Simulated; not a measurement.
# Ga2Dy2Te2NiV2O10, PBE: a self-consistent calculation at fixed positions

Program: an electronic-structure code (development build), plane waves with its own PAW datasets. The cell is a stack of two films. It was generated, and needn't be a real material.

## Input

Lengths are in Å, energies in eV and positions fractional. Keys for the starting density, mixing and convergence are left out.

```yaml
crystal:
  lattice:
    - [6.078557, -0.0599, 0.025088]
    - [1.559544, -5.114763, 0.049296]
    - [0.037553, -0.077054, 9.309814]
  atoms:
    - { symbol: Ga, position: [0.594954, 0.819069, 0.222591] }
    - { symbol: Ga, position: [0.249129, 0.161241, 0.110438] }
    - { symbol: Dy, position: [0.127613, 0.684347, 0.126465] }
    - { symbol: Dy, position: [0.699006, 0.285446, 0.196162] }
    - { symbol: Te, position: [0.006504, 0.353791, 0.37211] }
    - { symbol: Te, position: [0.19667, 0.066178, 0.710523] }
    - { symbol: Ni, position: [0.609039, 0.440123, 0.848645] }
    - { symbol: V, position: [0.507801, 0.491153, 0.457546] }
    - { symbol: V, position: [0.693102, 0.93899, 0.610651] }
    - { symbol: O, position: [0.778976, 0.585048, 0.491092] }
    - { symbol: O, position: [0.443494, 0.847942, 0.572346] }
    - { symbol: O, position: [0.923367, 0.165066, 0.874514] }
    - { symbol: O, position: [0.280083, 0.74434, 0.812516] }
    - { symbol: O, position: [0.234031, 0.464101, 0.487835] }
    - { symbol: O, position: [0.990658, 0.991953, 0.594953] }
    - { symbol: O, position: [0.42546, 0.171105, 0.924205] }
    - { symbol: O, position: [0.762597, 0.728033, 0.755418] }
    - { symbol: O, position: [0.655961, 0.136038, 0.407957] }
    - { symbol: O, position: [0.576906, 0.271902, 0.661576] }
kpoints:
  mp_grid: { grid: [3, 4, 2], shift: [0.5, 0.5, 0.0] }
magnetization:
  spin_polarized: false
scf:
  occupations: { method: fermi_dirac }
  lower_state_search: "off"
hamiltonian:
  pseudopotentials: { kind: paw }
  xc: pbe
basis:
  ecutwfc: 420
```

## Result

- Free energy: -60061.0845 eV per cell, -3161.1097 eV per atom (its zero depends on the PAW datasets)
- Energy extrapolated to zero smearing: -60060.2804 eV per cell
- Valence electrons: 202
- k-points at the start of the run: 12
- Spin: not polarised

Electrons near each atom are the smooth valence density's integral over a sphere (radii in Å: Ga 1.40, Dy 1.40, Te 1.40, Ni 1.38, V 1.40, O 0.95). The spheres may overlap, only waves up to 11 Å⁻¹ are summed, and the values aren't ionic charges.

| Atom | Electrons |
|---|---|
| Ga 1 | 12.02 |
| Ga 2 | 12.21 |
| Dy 3 | 17.90 |
| Dy 4 | 18.26 |
| Te 5 | 14.54 |
| Te 6 | 14.76 |
| Ni 7 | 17.31 |
| V 8 | 13.29 |
| V 9 | 14.14 |
| O 10 | 5.79 |
| O 11 | 5.79 |
| O 12 | 5.48 |
| O 13 | 5.64 |
| O 14 | 5.73 |
| O 15 | 5.84 |
| O 16 | 5.45 |
| O 17 | 5.59 |
| O 18 | 5.69 |
| O 19 | 5.66 |

Long-wave Fourier components of the smooth valence density, as its integral over the cell times exp(-iG·r), in electrons:

| h k l | d, Å | Re | Im |
|---|---|---|---|
| 0 0 1 | 9.309 | -11.9 | -3.78 |
| 1 0 0 | 5.797 | -19.7 | 12.9 |
| 0 1 0 | 5.099 | -5.62 | -20.1 |
| 1 0 1 | 4.927 | 4.98 | -25.2 |
| 1 0 -1 | 4.914 | 1.37 | -5.47 |
| 0 0 2 | 4.654 | -17.4 | -17.6 |
| 1 1 0 | 4.571 | 16.2 | -8.65 |
| 0 1 1 | 4.503 | -4.94 | 14.5 |
| 0 1 -1 | 4.441 | 5.49 | -20.1 |
| 1 1 1 | 4.131 | 19.2 | 13.4 |
| 1 1 -1 | 4.075 | 1.33 | -7.82 |
| 1 0 2 | 3.634 | -13.0 | -19.6 |
| 1 0 -2 | 3.624 | 16.0 | -5.96 |
| 0 1 2 | 3.466 | 8.55 | -34.9 |

This state isn't known to be the ground state.
